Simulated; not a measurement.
# Si2Pt2Lu2, a composed functional: a self-consistent calculation at fixed positions

Program: an electronic-structure code (development build), plane waves with its own PAW datasets. The cell is a known structure type with other elements put in, at an estimated volume. It was generated, and needn't be a real material.

## Input

Lengths are in Å, energies in eV and positions fractional. Keys for the starting density, mixing and convergence are left out.

```yaml
crystal:
  lattice:
    - [2.077615, 3.598531, 0.0]
    - [-2.077615, 3.598531, 0.0]
    - [0.0, 0.0, 7.083009]
  atoms:
    - { symbol: Si, position: [0.3333, 0.3334, 0.75] }
    - { symbol: Si, position: [0.6666, 0.6667, 0.25] }
    - { symbol: Pt, position: [0.3333, 0.3334, 0.25] }
    - { symbol: Pt, position: [0.6666, 0.6667, 0.75] }
    - { symbol: Lu, position: [0.0, 0.0, 0.0] }
    - { symbol: Lu, position: [0.0, 0.0, 0.5] }
kpoints:
  mp_grid: { grid: [3, 3, 2], shift: [0, 0, 0] }
magnetization:
  spin_polarized: false
scf:
  occupations: { method: fermi_dirac }
hamiltonian:
  pseudopotentials: { kind: paw }
  xc:
    exchange: pbe
    correlation: pbe
    exx: { coeff: 0.326, omega: 0.314 }
basis:
  ecutwfc: 420
```

## Result

The hybrid ran on the mesh above. Its free energy and density were then corrected to a 5×5×3 mesh, by adding the change that a PBE run showed between the two meshes.

- Free energy: -55796.1909 eV per cell, -9299.3652 eV per atom (its zero depends on the PAW datasets)
- Valence electrons: 94
- k-points at the start of the run: 8
- Spin: not polarised

Electrons near each atom are the smooth valence density's integral over a sphere (radii in Å: Si 1.40, Pt 1.40, Lu 1.40). The spheres may overlap, only waves up to 11 Å⁻¹ are summed, and the values aren't ionic charges.

| Atom | Electrons |
|---|---|
| Si 1 | 3.78 |
| Si 2 | 3.78 |
| Pt 3 | 17.40 |
| Pt 4 | 17.40 |
| Lu 5 | 22.92 |
| Lu 6 | 22.92 |

Long-wave Fourier components of the smooth valence density, as the integral over the cell of the density times exp(-iG·r), in electrons:

| h k l | d, Å | Re | Im |
|---|---|---|---|
| 0 1 0 | 3.599 | 23.5 | 0.00 |
| 1 0 0 | 3.599 | 23.5 | 0.00 |
| 1 1 0 | 3.599 | 23.5 | 0.00 |
| 0 0 2 | 3.542 | 9.33 | 0.00 |
| 0 1 1 | 3.208 | -17.8 | 0.01 |
| 0 1 -1 | 3.208 | 17.8 | -0.01 |
| 1 0 1 | 3.208 | -17.8 | -0.01 |
| 1 0 -1 | 3.208 | 17.8 | 0.01 |
| 1 1 1 | 3.208 | 17.8 | 0.00 |
| 1 1 -1 | 3.208 | -17.8 | 0.00 |
| 0 1 2 | 2.524 | 40.2 | 0.00 |
| 0 1 -2 | 2.524 | 40.2 | 0.00 |
| 1 0 2 | 2.524 | 40.2 | 0.00 |
| 1 0 -2 | 2.524 | 40.2 | 0.00 |

This state isn't known to be the ground state.
